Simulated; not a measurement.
# Si4Ca6Ir4, r2SCAN: a self-consistent calculation at fixed positions

Program: an electronic-structure code (development build), plane waves with its own PAW datasets. The system is an isolated atom, molecule or cluster in a periodic box.

## Input

Lengths are in Å, energies in eV and positions fractional. Keys for the starting density, mixing and convergence are left out.

```yaml
crystal:
  lattice:
    - [12.922744, 0.0, 0.0]
    - [0.0, 12.944634, 0.0]
    - [0.0, 0.0, 13.739924]
  atoms:
    - { symbol: Si, position: [0.635623417, 0.58812312, 0.397553624] }
    - { symbol: Ca, position: [0.498396508, 0.452068009, 0.272876134] }
    - { symbol: Ca, position: [0.709868329, 0.320765444, 0.40173974] }
    - { symbol: Ir, position: [0.585077175, 0.710358954, 0.525457169] }
    - { symbol: Ir, position: [0.48114526, 0.674592124, 0.341983806] }
    - { symbol: Si, position: [0.505910658, 0.334592519, 0.508109801] }
    - { symbol: Ir, position: [0.489902757, 0.512196247, 0.482746166] }
    - { symbol: Ca, position: [0.498507552, 0.35328492, 0.727123866] }
    - { symbol: Ca, position: [0.694564812, 0.512093631, 0.599313126] }
    - { symbol: Si, position: [0.481209822, 0.608067103, 0.635044997] }
    - { symbol: Si, position: [0.339643906, 0.565129203, 0.396225272] }
    - { symbol: Ca, position: [0.306388204, 0.289641046, 0.398362319] }
    - { symbol: Ir, position: [0.365903587, 0.692405399, 0.523020875] }
    - { symbol: Ca, position: [0.290131671, 0.48478596, 0.599180042] }
kpoints:
  mp_grid: { grid: [1, 1, 1], shift: [0.0, 0.0, 0.0] }
magnetization:
  spin_polarized: false
scf:
  occupations: { method: fermi_dirac, width: 0.0156 }
  lower_state_search: "off"
hamiltonian:
  pseudopotentials: { kind: paw }
  xc: r2scan
basis:
  ecutwfc: 500
```

## Result

- Free energy: -61269.5202 eV per cell, -4376.3943 eV per atom (its zero depends on the PAW datasets)
- Energy extrapolated to zero smearing: -61269.5024 eV per cell
- Valence electrons: 144
- k-points at the start of the run: 1
- Spin: not polarised

Electrons near each atom are the smooth valence density's integral over a sphere (radii in Å: Si 1.40, Ca 1.40, Ir 1.40). The spheres may overlap, only waves up to 11 Å⁻¹ are summed, and the values aren't ionic charges.

| Atom | Electrons |
|---|---|
| Si 1 | 3.46 |
| Ca 2 | 8.38 |
| Ca 3 | 8.28 |
| Ir 4 | 15.85 |
| Ir 5 | 15.88 |
| Si 6 | 3.25 |
| Ir 7 | 16.30 |
| Ca 8 | 8.29 |
| Ca 9 | 8.35 |
| Si 10 | 3.50 |
| Si 11 | 3.51 |
| Ca 12 | 8.27 |
| Ir 13 | 15.88 |
| Ca 14 | 8.37 |

Long-wave Fourier components of the smooth valence density, as its integral over the cell times exp(-iG·r), in electrons:

| h k l | d, Å | Re | Im |
|---|---|---|---|
| 0 0 1 | 13.740 | -105 | -12.3 |
| 0 1 0 | 12.945 | -85.6 | 22.1 |
| 1 0 0 | 12.923 | -101 | -7.74 |
| 0 1 1 | 9.422 | 62.8 | -20.4 |
| 0 1 -1 | 9.422 | 57.5 | -29.4 |
| 1 0 1 | 9.413 | 69.0 | 17.2 |
| 1 0 -1 | 9.413 | 70.9 | -4.93 |
| 1 1 0 | 9.146 | 63.3 | -21.2 |
| 1 -1 0 | 9.146 | 56.7 | 28.4 |
| 1 1 1 | 7.613 | -52.5 | 13.8 |
| 1 1 -1 | 7.613 | -33.6 | 31.2 |
| 1 -1 1 | 7.613 | -28.5 | -34.7 |
| 1 -1 -1 | 7.613 | -45.9 | -22.2 |
| 0 0 2 | 6.870 | 37.0 | 10.6 |

This state isn't known to be the ground state.
